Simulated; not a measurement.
# O8PrCu4Ba2, PBE: a self-consistent calculation at fixed positions

Program: an electronic-structure code (development build), plane waves with its own PAW datasets. The cell is strained, with displaced atoms. It was generated, and needn't be a real material.

## Input

Lengths are in Å, energies in eV and positions fractional. Keys for the starting density, mixing and convergence are left out.

```yaml
crystal:
  lattice:
    - [-3.919517, 0.017461, -0.012309]
    - [0.017547, -3.869165, -0.021843]
    - [0.034479, 2.010961, 13.56828]
  atoms:
    - { symbol: O, position: [0.473554, 0.045069, 0.09356] }
    - { symbol: O, position: [0.495882, 0.984085, 0.900303] }
    - { symbol: Pr, position: [0.544957, 0.545306, 0.00527] }
    - { symbol: Cu, position: [0.006834, 0.204053, 0.438803] }
    - { symbol: Cu, position: [0.000446, 0.799097, 0.579175] }
    - { symbol: Cu, position: [0.068788, 0.054518, 0.129666] }
    - { symbol: Cu, position: [0.997905, 0.896788, 0.875536] }
    - { symbol: O, position: [0.994649, 0.689086, 0.431987] }
    - { symbol: O, position: [0.995779, 0.225648, 0.555397] }
    - { symbol: O, position: [0.032762, 0.537356, 0.115043] }
    - { symbol: O, position: [0.000696, 0.50458, 0.905525] }
    - { symbol: O, position: [0.982409, 0.130334, 0.286999] }
    - { symbol: O, position: [0.002978, 0.858045, 0.715972] }
    - { symbol: Ba, position: [0.54817, 0.610598, 0.264224] }
    - { symbol: Ba, position: [0.518083, 0.397443, 0.730523] }
kpoints:
  mp_grid: { grid: [5, 5, 2], shift: [0.0, 0.5, 0.0] }
magnetization:
  spin_polarized: false
scf:
  occupations: { method: fermi_dirac }
  lower_state_search: "off"
hamiltonian:
  pseudopotentials: { kind: paw }
  xc: pbe
basis:
  ecutwfc: 420
```

## Result

- Free energy: -49875.1976 eV per cell, -3325.0132 eV per atom (its zero depends on the PAW datasets)
- Energy extrapolated to zero smearing: -49875.0092 eV per cell
- Valence electrons: 157
- k-points at the start of the run: 26
- Spin: not polarised

Electrons near each atom are the smooth valence density's integral over a sphere (radii in Å: O 0.95, Pr 1.40, Cu 1.40, Ba 1.40). The spheres may overlap, only waves up to 11 Å⁻¹ are summed, and the values aren't ionic charges.

| Atom | Electrons |
|---|---|
| O 1 | 5.83 |
| O 2 | 5.66 |
| Pr 3 | 10.62 |
| Cu 4 | 20.01 |
| Cu 5 | 19.47 |
| Cu 6 | 19.71 |
| Cu 7 | 19.69 |
| O 8 | 5.62 |
| O 9 | 5.90 |
| O 10 | 5.69 |
| O 11 | 5.82 |
| O 12 | 5.61 |
| O 13 | 5.65 |
| Ba 14 | 7.44 |
| Ba 15 | 7.41 |

Long-wave Fourier components of the smooth valence density, as the integral over the cell of the density times exp(-iG·r), in electrons:

| h k l | d, Å | Re | Im |
|---|---|---|---|
| 0 0 1 | 13.556 | 8.19 | 0.17 |
| 0 0 2 | 6.778 | 21.5 | -3.04 |
| 0 0 3 | 4.519 | -24.3 | 1.91 |
| 1 0 0 | 3.919 | 65.5 | -4.22 |
| 0 1 -1 | 3.836 | 25.8 | 6.53 |
| 0 1 0 | 3.824 | 27.4 | 6.89 |
| 1 0 -1 | 3.772 | -20.7 | -5.26 |
| 1 0 1 | 3.759 | -29.9 | -2.42 |
| 0 1 -2 | 3.571 | -3.29 | 1.83 |
| 0 1 1 | 3.542 | -16.9 | 6.76 |
| 1 0 -2 | 3.402 | 25.4 | -0.84 |
| 0 0 4 | 3.389 | -30.7 | 4.31 |
| 1 0 2 | 3.384 | 9.22 | -0.45 |
| 0 1 -3 | 3.166 | 4.75 | 1.95 |

This state isn't known to be the ground state. Spin polarisation was switched off, and a magnetic state may lie much lower.
